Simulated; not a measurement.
# Na6As2S8, r2SCAN: a self-consistent calculation at fixed positions

Program: an electronic-structure code (development build), plane waves with its own PAW datasets. The cell is a known structure type with other elements put in, then strained and with its atoms displaced. It was generated, and needn't be a real material.

## Input

Lengths are in Å, energies in eV and positions fractional. Keys for the starting density, mixing and convergence are left out.

```yaml
crystal:
  lattice:
    - [6.921854, -0.070326, 0.012465]
    - [-0.070326, 7.023972, -0.106037]
    - [0.012688, -0.107934, 6.911641]
  atoms:
    - { symbol: Na, position: [0.013963, 0.528724, 0.425615] }
    - { symbol: Na, position: [0.52519, 0.002978, 0.59509] }
    - { symbol: Na, position: [0.495245, 0.994393, 0.043402] }
    - { symbol: Na, position: [0.987017, 0.489912, 0.930146] }
    - { symbol: Na, position: [0.995471, 0.987711, 0.013209] }
    - { symbol: Na, position: [0.492958, 0.479259, 0.481505] }
    - { symbol: As, position: [0.000861, 0.004267, 0.491255] }
    - { symbol: As, position: [0.520431, 0.501503, 0.983138] }
    - { symbol: S, position: [0.309028, 0.333595, 0.172409] }
    - { symbol: S, position: [0.3458, 0.688345, 0.819286] }
    - { symbol: S, position: [0.684221, 0.651415, 0.147988] }
    - { symbol: S, position: [0.640499, 0.316469, 0.811498] }
    - { symbol: S, position: [0.813111, 0.134813, 0.333655] }
    - { symbol: S, position: [0.844271, 0.809149, 0.6447] }
    - { symbol: S, position: [0.195902, 0.833287, 0.330574] }
    - { symbol: S, position: [0.139454, 0.173514, 0.657159] }
kpoints:
  mp_grid: { grid: [3, 3, 3], shift: [0.0, 0.0, 0.5] }
magnetization:
  spin_polarized: false
scf:
  occupations: { method: fermi_dirac }
  lower_state_search: "off"
hamiltonian:
  pseudopotentials: { kind: paw }
  xc: r2scan
basis:
  ecutwfc: 500
```

## Result

- Free energy: -25918.2299 eV per cell, -1619.8894 eV per atom (its zero depends on the PAW datasets)
- Energy extrapolated to zero smearing: -25918.2299 eV per cell
- Valence electrons: 132
- k-points at the start of the run: 14
- Spin: not polarised

Electrons near each atom are the smooth valence density's integral over a sphere (radii in Å: Na 1.40, As 1.40, S 1.32). The spheres may overlap, only waves up to 11 Å⁻¹ are summed, and the values aren't ionic charges.

| Atom | Electrons |
|---|---|
| Na 1 | 8.30 |
| Na 2 | 8.31 |
| Na 3 | 8.25 |
| Na 4 | 8.24 |
| Na 5 | 8.23 |
| Na 6 | 8.26 |
| As 7 | 15.67 |
| As 8 | 15.37 |
| S 9 | 5.35 |
| S 10 | 5.44 |
| S 11 | 5.81 |
| S 12 | 5.75 |
| S 13 | 5.70 |
| S 14 | 5.60 |
| S 15 | 5.50 |
| S 16 | 5.84 |

Long-wave Fourier components of the smooth valence density, as its integral over the cell times exp(-iG·r), in electrons:

| h k l | d, Å | Re | Im |
|---|---|---|---|
| 0 1 0 | 7.020 | 0.84 | 1.14 |
| 1 0 0 | 6.921 | -0.07 | 2.26 |
| 0 0 1 | 6.909 | -0.34 | 1.38 |
| 0 1 -1 | 5.002 | -18.5 | 0.71 |
| 1 -1 0 | 4.979 | 17.8 | -1.87 |
| 1 0 1 | 4.897 | -21.1 | -2.70 |
| 1 0 -1 | 4.882 | -17.0 | 6.56 |
| 1 1 0 | 4.880 | 17.6 | 1.96 |
| 0 1 1 | 4.851 | -16.5 | 0.70 |
| 1 -1 1 | 4.086 | -1.33 | -5.04 |
| 1 1 -1 | 4.022 | -3.83 | -5.05 |
| 1 -1 -1 | 3.994 | -0.87 | 0.82 |
| 1 1 1 | 3.951 | -0.60 | -8.48 |
| 0 2 0 | 3.510 | 49.2 | -0.23 |

This state isn't known to be the ground state.
